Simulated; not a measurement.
# F6FeMn, r2SCAN: a self-consistent calculation at fixed positions

Program: an electronic-structure code (development build), plane waves with its own PAW datasets. The cell is a known structure type with other elements put in, then strained and with its atoms displaced. It was generated, and needn't be a real material.

## Input

Lengths are in Å, energies in eV and positions fractional. Keys for the starting density, mixing and convergence are left out.

```yaml
crystal:
  lattice:
    - [2.703532, 4.825171, 0.012919]
    - [-2.701714, 4.824121, 0.033331]
    - [-0.018449, -3.193089, 4.732046]
  atoms:
    - { symbol: F, position: [0.346428, 0.166188, 0.253718] }
    - { symbol: F, position: [0.739239, 0.35861, 0.273062] }
    - { symbol: F, position: [0.177016, 0.727439, 0.272719] }
    - { symbol: F, position: [0.630101, 0.826193, 0.736802] }
    - { symbol: F, position: [0.262298, 0.64351, 0.737389] }
    - { symbol: F, position: [0.847399, 0.254509, 0.740878] }
    - { symbol: Fe, position: [0.999803, 0.003642, 0.990849] }
    - { symbol: Mn, position: [0.502796, 0.506785, 0.49697] }
kpoints:
  mp_grid: { grid: [4, 4, 4], shift: [0.5, 0.0, 0.0] }
magnetization:
  spin_polarized: false
scf:
  occupations: { method: fermi_dirac, width: 0.0206 }
  lower_state_search: "off"
hamiltonian:
  pseudopotentials: { kind: paw }
  xc: r2scan
basis:
  ecutwfc: 500
```

## Result

- Free energy: -13245.0098 eV per cell, -1655.6262 eV per atom (its zero depends on the PAW datasets)
- Energy extrapolated to zero smearing: -13244.9864 eV per cell
- Valence electrons: 73
- k-points at the start of the run: 32
- Spin: not polarised

Electrons near each atom are the smooth valence density's integral over a sphere (radii in Å: F 0.96, Fe 1.40, Mn 1.40). The spheres may overlap, only waves up to 11 Å⁻¹ are summed, and the values aren't ionic charges.

| Atom | Electrons |
|---|---|
| F 1 | 6.65 |
| F 2 | 6.68 |
| F 3 | 6.68 |
| F 4 | 6.67 |
| F 5 | 6.66 |
| F 6 | 6.67 |
| Fe 7 | 14.90 |
| Mn 8 | 15.08 |

Long-wave Fourier components of the smooth valence density, as its integral over the cell times exp(-iG·r), in electrons:

| h k l | d, Å | Re | Im |
|---|---|---|---|
| 0 0 1 | 4.747 | -2.34 | 0.63 |
| 1 1 -1 | 4.556 | -2.86 | -0.33 |
| 0 1 0 | 4.491 | -1.79 | 0.32 |
| 1 0 0 | 4.475 | -1.33 | -0.89 |
| 1 1 0 | 4.012 | 32.1 | -2.50 |
| 1 0 -1 | 3.936 | 31.6 | -1.40 |
| 0 1 -1 | 3.911 | 32.6 | -2.70 |
| 0 1 1 | 2.857 | 14.3 | 0.05 |
| 1 1 -2 | 2.852 | 14.0 | -3.10 |
| 1 0 1 | 2.839 | 13.8 | 0.62 |
| 2 1 -1 | 2.764 | 6.78 | -3.17 |
| 1 2 -1 | 2.764 | 7.44 | -3.71 |
| 1 -1 0 | 2.703 | 7.24 | 1.93 |
| 1 1 1 | 2.463 | 1.71 | 1.01 |

This state isn't known to be the ground state.
